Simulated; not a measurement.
# TaAuN2, PBE: a self-consistent calculation at fixed positions

Program: an electronic-structure code (development build), plane waves with its own PAW datasets. The cell is a known structure type with other elements put in, then strained and with its atoms displaced. It was generated, and needn't be a real material.

## Input

Lengths are in Å, energies in eV and positions fractional. Keys for the starting density, mixing and convergence are left out.

```yaml
crystal:
  lattice:
    - [3.333409, -0.04849, -0.003297]
    - [-1.708698, 2.882078, -0.004801]
    - [0.021885, -1.919022, 6.322617]
  atoms:
    - { symbol: Ta, position: [0.459367, 0.98077, 0.492384] }
    - { symbol: Au, position: [0.983593, 0.008443, 0.008263] }
    - { symbol: "N", position: [0.101714, 0.260392, 0.356872] }
    - { symbol: "N", position: [0.951458, 0.803412, 0.650116] }
kpoints:
  mp_grid: { grid: [6, 7, 3], shift: [0.0, 0.5, 0.5] }
magnetization:
  spin_polarized: false
scf:
  occupations: { method: fermi_dirac }
  lower_state_search: "off"
hamiltonian:
  pseudopotentials: { kind: paw }
  xc: pbe
basis:
  ecutwfc: 420
```

## Result

- Free energy: -23850.3852 eV per cell, -5962.5963 eV per atom (its zero depends on the PAW datasets)
- Energy extrapolated to zero smearing: -23850.3848 eV per cell
- Valence electrons: 42
- k-points at the start of the run: 64
- Spin: not polarised

Electrons near each atom are the smooth valence density's integral over a sphere (radii in Å: Ta 1.40, Au 1.40, N 1.02). The spheres may overlap, only waves up to 11 Å⁻¹ are summed, and the values aren't ionic charges.

| Atom | Electrons |
|---|---|
| Ta 1 | 11.62 |
| Au 2 | 17.67 |
| N 3 | 5.03 |
| N 4 | 4.98 |

Long-wave Fourier components of the smooth valence density, as its integral over the cell times exp(-iG·r), in electrons:

| h k l | d, Å | Re | Im |
|---|---|---|---|
| 0 0 1 | 6.318 | 0.53 | -1.25 |
| 0 0 2 | 3.159 | 17.2 | -0.54 |
| 1 -1 0 | 2.882 | 8.83 | 1.04 |
| 0 1 -1 | 2.827 | 9.62 | -1.31 |
| 1 0 0 | 2.809 | 10.9 | -1.42 |
| 1 -1 1 | 2.787 | 18.6 | 2.21 |
| 0 1 0 | 2.732 | 17.1 | -0.04 |
| 1 0 -1 | 2.726 | 14.9 | 3.03 |
| 1 -1 -1 | 2.483 | 8.72 | 2.14 |
| 0 1 -2 | 2.451 | 8.91 | 1.53 |
| 1 0 1 | 2.433 | 9.13 | 2.94 |
| 1 -1 2 | 2.312 | -0.68 | -0.54 |
| 1 0 -2 | 2.279 | 0.77 | 1.52 |
| 0 1 1 | 2.277 | -0.13 | -0.66 |

This state isn't known to be the ground state.
